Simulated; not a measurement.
# In8Ni2La2, revPBE: a self-consistent calculation at fixed positions

Program: an electronic-structure code (development build), plane waves with its own PAW datasets. The cell is a slab in vacuum. It was generated, and needn't be a real material.

## Input

Lengths are in Å, energies in eV and positions fractional. Keys for the starting density, mixing and convergence are left out.

```yaml
crystal:
  lattice:
    - [4.408994, 0.0, 0.0]
    - [2.708821, 8.386699, 0.0]
    - [0.0, 0.0, 16.707919]
  atoms:
    - { symbol: In, position: [0.437687, 0.042662, 0.280276] }
    - { symbol: In, position: [0.48636, 0.997111, 0.062378] }
    - { symbol: Ni, position: [0.810266, 0.449113, 0.153733] }
    - { symbol: Ni, position: [0.053802, 0.583107, 0.394015] }
    - { symbol: In, position: [0.303526, 0.412084, 0.259635] }
    - { symbol: In, position: [0.738814, 0.614985, 0.048984] }
    - { symbol: In, position: [0.663346, 0.653266, 0.292574] }
    - { symbol: In, position: [0.290092, 0.39596, 0.076517] }
    - { symbol: La, position: [0.082224, 0.763077, 0.165132] }
    - { symbol: La, position: [0.821581, 0.239123, 0.379775] }
    - { symbol: In, position: [0.878669, 0.151794, 0.148066] }
    - { symbol: In, position: [0.036866, 0.864608, 0.392026] }
kpoints:
  mp_grid: { grid: [4, 2, 1], shift: [0.0, 0.0, 0.0] }
magnetization:
  spin_polarized: false
scf:
  occupations: { method: fermi_dirac }
  lower_state_search: "off"
hamiltonian:
  pseudopotentials: { kind: paw }
  xc: revpbe
basis:
  ecutwfc: 420
```

## Result

- Free energy: -69029.1355 eV per cell, -5752.4280 eV per atom (its zero depends on the PAW datasets)
- Energy extrapolated to zero smearing: -69029.0022 eV per cell
- Valence electrons: 162
- k-points at the start of the run: 6
- Spin: not polarised

Electrons near each atom are the smooth valence density's integral over a sphere (radii in Å: In 1.40, Ni 1.38, La 1.40). The spheres may overlap, only waves up to 11 Å⁻¹ are summed, and the values aren't ionic charges.

| Atom | Electrons |
|---|---|
| In 1 | 11.46 |
| In 2 | 11.41 |
| Ni 3 | 17.92 |
| Ni 4 | 17.47 |
| In 5 | 11.56 |
| In 6 | 11.69 |
| In 7 | 11.59 |
| In 8 | 11.58 |
| La 9 | 8.28 |
| La 10 | 8.21 |
| In 11 | 11.52 |
| In 12 | 11.47 |

Long-wave Fourier components of the smooth valence density, as its integral over the cell times exp(-iG·r), in electrons:

| h k l | d, Å | Re | Im |
|---|---|---|---|
| 0 0 1 | 16.708 | 20.2 | -112 |
| 0 1 0 | 8.387 | -27.2 | 3.83 |
| 0 0 2 | 8.354 | -15.2 | -11.1 |
| 0 1 1 | 7.495 | -5.63 | 7.32 |
| 0 1 -1 | 7.495 | -4.69 | -30.7 |
| 0 1 2 | 5.919 | -15.9 | 12.4 |
| 0 1 -2 | 5.919 | 21.0 | 1.31 |
| 0 0 3 | 5.569 | 10.5 | -40.7 |
| 0 1 3 | 4.639 | 10.1 | 22.8 |
| 0 1 -3 | 4.639 | -1.99 | 6.31 |
| 1 1 0 | 4.321 | -19.2 | 2.59 |
| 1 0 0 | 4.196 | 15.2 | 11.1 |
| 0 2 0 | 4.193 | 26.1 | -8.80 |
| 1 1 1 | 4.184 | -9.51 | -7.58 |

This state isn't known to be the ground state.
